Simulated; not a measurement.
# Ge2Pr2, PBE +U: a self-consistent calculation at fixed positions

Program: an electronic-structure code (development build), plane waves with its own PAW datasets. The cell is strained, with displaced atoms. It was generated, and needn't be a real material.

## Input

Lengths are in Å, energies in eV and positions fractional. Keys for the starting density, mixing and convergence are left out.

```yaml
crystal:
  lattice:
    - [4.357792, 0.019145, -0.014117]
    - [2.155151, -5.5419, 0.052679]
    - [0.012823, 0.043751, -4.118446]
  atoms:
    - { symbol: Ge, position: [0.098047, 0.846609, 0.786142], spin: 0.0 }
    - { symbol: Ge, position: [0.911147, 0.157862, 0.223131], spin: 0.0 }
    - { symbol: Pr, position: [0.400704, 0.264412, 0.715418], spin: 2.0 }
    - { symbol: Pr, position: [0.663658, 0.702274, 0.257795], spin: 2.0 }
kpoints:
  mp_grid: { grid: [5, 3, 5], shift: [0.5, 0.0, 0.5] }
magnetization:
  spin_polarized: true
scf:
  occupations: { method: gaussian, width: 0.1144 }
hamiltonian:
  pseudopotentials: { kind: paw }
  xc: pbe
  hubbard:
    projectors: all-electron-ortho-atomic
    sites: [{ species: Pr, l: f, u_eff: 4.39 }]
basis:
  ecutwfc: 420
```

## Result

- Free energy: -22460.8615 eV per cell, -5615.2154 eV per atom (its zero depends on the PAW datasets)
- Energy extrapolated to zero smearing: -22460.8530 eV per cell
- Valence electrons: 54
- k-points at the start of the run: 38
- Spin: collinear
- Total spin moment of the cell: about 4.9 μB

Electrons near each atom are the smooth valence density's integral over a sphere (radii in Å: Ge 1.40, Pr 1.40). The spheres may overlap, only waves up to 11 Å⁻¹ are summed, and the values aren't ionic charges. The spin moments are the program's own, from other spheres that don't overlap.

| Atom | Electrons | Spin moment, μB |
|---|---|---|
| Ge 1 | 13.06 | 0.00 |
| Ge 2 | 13.10 | -0.01 |
| Pr 3 | 10.47 | 2.09 |
| Pr 4 | 10.43 | 2.12 |

Long-wave Fourier components of the smooth valence density, as the integral over the cell of the density times exp(-iG·r), in electrons:

| h k l | d, Å | Re | Im |
|---|---|---|---|
| 0 1 0 | 5.550 | 10.0 | -0.60 |
| 0 0 1 | 4.118 | 2.36 | -0.30 |
| 1 0 0 | 4.068 | 8.18 | 1.63 |
| 1 1 0 | 4.045 | 11.5 | 0.03 |
| 0 1 -1 | 3.341 | 6.89 | 0.03 |
| 0 1 1 | 3.274 | -2.18 | 2.99 |
| 1 0 1 | 2.914 | 22.1 | -1.82 |
| 1 1 -1 | 2.888 | 19.6 | -1.79 |
| 1 1 1 | 2.882 | -11.1 | 0.35 |
| 1 0 -1 | 2.874 | -13.6 | 1.86 |
| 1 -1 0 | 2.833 | 8.30 | -2.61 |
| 1 2 0 | 2.809 | 12.8 | -0.14 |
| 0 2 0 | 2.775 | -16.0 | -1.69 |
| 1 -1 1 | 2.356 | 19.0 | -1.36 |

This state isn't known to be the ground state. An open f shell has many self-consistent states, and a run often ends in a higher one.
